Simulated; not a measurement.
# Mn2C2O6H4, PBE: a self-consistent calculation at fixed positions

Program: an electronic-structure code (development build), plane waves with its own PAW datasets. The cell is a stack of two films. It was generated, and needn't be a real material.

## Input

Lengths are in Å, energies in eV and positions fractional. Keys for the starting density, mixing and convergence are left out.

```yaml
crystal:
  lattice:
    - [4.732041, -0.005112, -0.0128]
    - [-0.005695, 5.280299, 0.018016]
    - [-0.023911, 0.030208, 8.78138]
  atoms:
    - { symbol: Mn, position: [0.95417, 0.770213, 0.264849] }
    - { symbol: Mn, position: [0.457078, 0.283486, 0.267647] }
    - { symbol: C, position: [0.449637, 0.868212, 0.062337] }
    - { symbol: C, position: [0.966895, 0.356498, 0.058352] }
    - { symbol: O, position: [0.71394, 0.860976, 0.05963] }
    - { symbol: O, position: [0.321341, 0.947974, 0.17277] }
    - { symbol: O, position: [0.823141, 0.094195, 0.362214] }
    - { symbol: O, position: [0.690428, 0.358126, 0.051616] }
    - { symbol: O, position: [0.599661, 0.593632, 0.353689] }
    - { symbol: O, position: [0.098747, 0.445825, 0.165677] }
    - { symbol: H, position: [0.189383, 0.91422, 0.816275] }
    - { symbol: H, position: [0.688452, 0.902538, 0.558845] }
    - { symbol: H, position: [0.693709, 0.405803, 0.818497] }
    - { symbol: H, position: [0.194195, 0.407248, 0.552895] }
kpoints:
  mp_grid: { grid: [4, 4, 2], shift: [0.0, 0.0, 0.0] }
magnetization:
  spin_polarized: false
scf:
  occupations: { method: fermi_dirac }
  lower_state_search: "off"
hamiltonian:
  pseudopotentials: { kind: paw }
  xc: pbe
basis:
  ecutwfc: 420
```

## Result

- Free energy: -11745.3176 eV per cell, -838.9513 eV per atom (its zero depends on the PAW datasets)
- Energy extrapolated to zero smearing: -11745.0414 eV per cell
- Valence electrons: 78
- k-points at the start of the run: 20
- Spin: not polarised

Electrons near each atom are the smooth valence density's integral over a sphere (radii in Å: Mn 1.40, C 1.06, O 0.95, H 0.66). The spheres may overlap, only waves up to 11 Å⁻¹ are summed, and the values aren't ionic charges.

| Atom | Electrons |
|---|---|
| Mn 1 | 14.36 |
| Mn 2 | 14.40 |
| C 3 | 5.36 |
| C 4 | 5.16 |
| O 5 | 5.89 |
| O 6 | 6.03 |
| O 7 | 5.39 |
| O 8 | 5.78 |
| O 9 | 5.44 |
| O 10 | 6.01 |
| H 11 | 0.40 |
| H 12 | 0.38 |
| H 13 | 0.39 |
| H 14 | 0.43 |

Long-wave Fourier components of the smooth valence density, as the integral over the cell of the density times exp(-iG·r), in electrons:

| h k l | d, Å | Re | Im |
|---|---|---|---|
| 0 0 1 | 8.781 | 12.1 | -51.5 |
| 0 1 0 | 5.280 | -0.82 | -0.20 |
| 1 0 0 | 4.732 | -3.06 | 10.1 |
| 0 1 1 | 4.539 | 0.53 | 0.81 |
| 0 1 -1 | 4.511 | -0.37 | -0.77 |
| 0 0 2 | 4.391 | -19.2 | -3.88 |
| 1 0 -1 | 4.175 | -3.27 | -0.69 |
| 1 0 1 | 4.156 | 2.53 | 1.51 |
| 1 -1 0 | 3.528 | 4.43 | -12.5 |
| 1 1 0 | 3.520 | -3.51 | 12.8 |
| 0 1 2 | 3.387 | 1.30 | -1.44 |
| 0 1 -2 | 3.365 | 0.23 | -0.75 |
| 1 -1 -1 | 3.283 | 4.38 | 6.42 |
| 1 1 1 | 3.268 | 9.85 | -2.99 |

This state isn't known to be the ground state. Spin polarisation was switched off, and a magnetic state may lie much lower.
